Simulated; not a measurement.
# S2NaAs, r2SCAN: a self-consistent calculation at fixed positions

Program: an electronic-structure code (development build), plane waves with its own PAW datasets. The cell is a known structure type with other elements put in, then strained and with its atoms displaced. It was generated, and needn't be a real material.

## Input

Lengths are in Å, energies in eV and positions fractional. Keys for the starting density, mixing and convergence are left out.

```yaml
crystal:
  lattice:
    - [3.547714, 0.001393, 0.028713]
    - [-1.77265, 3.205339, -0.042939]
    - [-1.720091, 1.006644, 6.836085]
  atoms:
    - { symbol: S, position: [0.23807, 0.68363, 0.825946] }
    - { symbol: S, position: [0.739107, 0.26664, 0.16648] }
    - { symbol: Na, position: [0.540255, 0.572064, 0.509553] }
    - { symbol: As, position: [0.95135, 0.942231, 0.976851] }
kpoints:
  mp_grid: { grid: [6, 6, 3], shift: [0.0, 0.0, 0.0] }
magnetization:
  spin_polarized: false
scf:
  occupations: { method: fermi_dirac }
  lower_state_search: "off"
hamiltonian:
  pseudopotentials: { kind: paw }
  xc: r2scan
basis:
  ecutwfc: 500
```

## Result

- Free energy: -8165.7160 eV per cell, -2041.4290 eV per atom (its zero depends on the PAW datasets)
- Energy extrapolated to zero smearing: -8165.7122 eV per cell
- Valence electrons: 36
- k-points at the start of the run: 56
- Spin: not polarised

Electrons near each atom are the smooth valence density's integral over a sphere (radii in Å: S 1.32, Na 1.40, As 1.40). The spheres may overlap, only waves up to 11 Å⁻¹ are summed, and the values aren't ionic charges.

| Atom | Electrons |
|---|---|
| S 1 | 5.62 |
| S 2 | 5.43 |
| Na 3 | 8.20 |
| As 4 | 14.34 |

Long-wave Fourier components of the smooth valence density, as the integral over the cell of the density times exp(-iG·r), in electrons:

| h k l | d, Å | Re | Im |
|---|---|---|---|
| 0 0 1 | 6.859 | 10.2 | 2.54 |
| 0 0 2 | 3.429 | 13.6 | 2.06 |
| 0 1 0 | 3.176 | 2.06 | 6.36 |
| 1 0 0 | 3.073 | 3.16 | 4.65 |
| 1 -1 -1 | 3.058 | 2.11 | -3.57 |
| 0 1 1 | 3.045 | 9.39 | 0.63 |
| 1 -1 0 | 2.989 | 11.3 | 1.18 |
| 1 0 -1 | 2.969 | 11.7 | 0.07 |
| 0 1 -1 | 2.743 | 18.4 | -0.05 |
| 1 0 1 | 2.665 | 18.0 | 2.39 |
| 1 -1 -2 | 2.631 | 17.6 | -1.50 |
| 0 1 2 | 2.507 | -0.51 | 8.19 |
| 1 -1 1 | 2.505 | 0.24 | 0.04 |
| 1 0 -2 | 2.473 | -0.23 | 0.89 |

This state isn't known to be the ground state.
